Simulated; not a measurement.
# F6CrHg, PBE: a self-consistent calculation at fixed positions

Program: an electronic-structure code (development build), plane waves with its own PAW datasets. The cell is disordered. It was generated, and needn't be a real material.

## Input

Lengths are in Å, energies in eV and positions fractional. Keys for the starting density, mixing and convergence are left out.

```yaml
crystal:
  lattice:
    - [4.636899, -0.650719, 0.171659]
    - [0.320101, 4.635932, 0.572364]
    - [-0.766947, -1.012532, 5.534866]
  atoms:
    - { symbol: F, position: [0.434717, 0.765329, 0.890074] }
    - { symbol: F, position: [0.131412, 0.572369, 0.660986] }
    - { symbol: F, position: [0.723326, 0.629787, 0.539296] }
    - { symbol: F, position: [0.042975, 0.133301, 0.667687] }
    - { symbol: F, position: [0.284393, 0.59145, 0.336833] }
    - { symbol: F, position: [0.657172, 0.691057, 0.196482] }
    - { symbol: Cr, position: [0.576289, 0.267818, 0.853754] }
    - { symbol: Hg, position: [0.089506, 0.06951, 0.211989] }
kpoints:
  mp_grid: { grid: [4, 4, 3], shift: [0.0, 0.0, 0.0] }
magnetization:
  spin_polarized: false
scf:
  occupations: { method: fermi_dirac }
  lower_state_search: "off"
hamiltonian:
  pseudopotentials: { kind: paw }
  xc: pbe
basis:
  ecutwfc: 420
```

## Result

- Free energy: -22024.3528 eV per cell, -2753.0441 eV per atom (its zero depends on the PAW datasets)
- Energy extrapolated to zero smearing: -22024.0389 eV per cell
- Valence electrons: 76
- k-points at the start of the run: 26
- Spin: not polarised

Electrons near each atom are the smooth valence density's integral over a sphere (radii in Å: F 0.96, Cr 1.40, Hg 1.40). The spheres may overlap, only waves up to 11 Å⁻¹ are summed, and the values aren't ionic charges.

| Atom | Electrons |
|---|---|
| F 1 | 6.51 |
| F 2 | 6.43 |
| F 3 | 6.45 |
| F 4 | 6.54 |
| F 5 | 6.49 |
| F 6 | 6.48 |
| Cr 7 | 12.27 |
| Hg 8 | 18.22 |

Long-wave Fourier components of the smooth valence density, as its integral over the cell times exp(-iG·r), in electrons:

| h k l | d, Å | Re | Im |
|---|---|---|---|
| 0 0 1 | 5.649 | 2.02 | -1.89 |
| 1 0 0 | 4.661 | 2.43 | -6.89 |
| 0 1 0 | 4.660 | 0.53 | 0.38 |
| 1 0 -1 | 3.741 | -4.85 | 11.5 |
| 0 1 -1 | 3.728 | 2.62 | 2.55 |
| 0 1 1 | 3.474 | 16.1 | -14.6 |
| 1 0 1 | 3.465 | -17.0 | -8.51 |
| 1 -1 0 | 3.418 | 15.2 | 2.73 |
| 1 1 0 | 3.185 | 12.4 | -13.1 |
| 1 -1 -1 | 2.930 | -6.55 | 14.7 |
| 1 -1 1 | 2.919 | 1.84 | -22.1 |
| 1 1 -1 | 2.904 | 18.2 | 0.29 |
| 0 0 2 | 2.825 | -18.7 | -2.16 |
| 1 1 1 | 2.660 | -6.46 | -2.61 |

This state isn't known to be the ground state.
